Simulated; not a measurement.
# Sc4Ge4Au4, r2SCAN: a self-consistent calculation at fixed positions

Program: an electronic-structure code (development build), plane waves with its own PAW datasets. The cell is disordered. It was generated, and needn't be a real material.

## Input

Lengths are in Å, energies in eV and positions fractional. Keys for the starting density, mixing and convergence are left out.

```yaml
crystal:
  lattice:
    - [5.537918, -0.474843, -0.422854]
    - [0.67299, 6.868451, 1.327142]
    - [-0.71154, 0.224885, 6.281682]
  atoms:
    - { symbol: Sc, position: [0.639203, 0.74925, 0.340994] }
    - { symbol: Sc, position: [0.664749, 0.382677, 0.158731] }
    - { symbol: Sc, position: [0.43162, 0.8241, 0.797641] }
    - { symbol: Sc, position: [0.093793, 0.808782, 0.131336] }
    - { symbol: Ge, position: [0.449115, 0.086269, 0.409551] }
    - { symbol: Ge, position: [0.722415, 0.119293, 0.906258] }
    - { symbol: Ge, position: [0.562333, 0.477179, 0.703791] }
    - { symbol: Ge, position: [0.064428, 0.563983, 0.839297] }
    - { symbol: Au, position: [0.200308, 0.209356, 0.005823] }
    - { symbol: Au, position: [0.923065, 0.31598, 0.605074] }
    - { symbol: Au, position: [0.254939, 0.423015, 0.359766] }
    - { symbol: Au, position: [0.90805, 0.931696, 0.669213] }
kpoints:
  mp_grid: { grid: [4, 3, 3], shift: [0.5, 0.0, 0.5] }
magnetization:
  spin_polarized: false
scf:
  occupations: { method: fermi_dirac, width: 0.0937 }
  lower_state_search: "off"
hamiltonian:
  pseudopotentials: { kind: paw }
  xc: r2scan
basis:
  ecutwfc: 500
```

## Result

- Free energy: -78429.4247 eV per cell, -6535.7854 eV per atom (its zero depends on the PAW datasets)
- Energy extrapolated to zero smearing: -78429.3133 eV per cell
- Valence electrons: 176
- k-points at the start of the run: 18
- Spin: not polarised

Electrons near each atom are the smooth valence density's integral over a sphere (radii in Å: Sc 1.40, Ge 1.40, Au 1.40). The spheres may overlap, only waves up to 11 Å⁻¹ are summed, and the values aren't ionic charges.

| Atom | Electrons |
|---|---|
| Sc 1 | 9.50 |
| Sc 2 | 9.51 |
| Sc 3 | 9.51 |
| Sc 4 | 9.52 |
| Ge 5 | 13.08 |
| Ge 6 | 13.17 |
| Ge 7 | 13.12 |
| Ge 8 | 13.05 |
| Au 9 | 18.03 |
| Au 10 | 18.20 |
| Au 11 | 18.03 |
| Au 12 | 18.06 |

Long-wave Fourier components of the smooth valence density, as the integral over the cell of the density times exp(-iG·r), in electrons:

| h k l | d, Å | Re | Im |
|---|---|---|---|
| 0 1 0 | 6.864 | -5.65 | -24.7 |
| 0 0 1 | 6.065 | -3.25 | 20.6 |
| 1 0 0 | 5.468 | 7.52 | -1.38 |
| 0 1 1 | 5.124 | 3.54 | 3.90 |
| 1 0 -1 | 4.521 | 28.9 | -28.0 |
| 1 1 0 | 4.361 | -4.00 | 9.67 |
| 1 -1 0 | 4.197 | 3.48 | 12.0 |
| 0 1 -1 | 4.126 | 9.46 | -4.82 |
| 1 -1 -1 | 4.019 | 7.71 | -1.48 |
| 1 0 1 | 3.719 | -12.4 | 9.22 |
| 1 1 -1 | 3.572 | 1.67 | -15.9 |
| 1 1 1 | 3.511 | 9.33 | 20.8 |
| 0 2 0 | 3.432 | 2.97 | 16.7 |
| 0 2 1 | 3.307 | -14.4 | -7.23 |

This state isn't known to be the ground state.
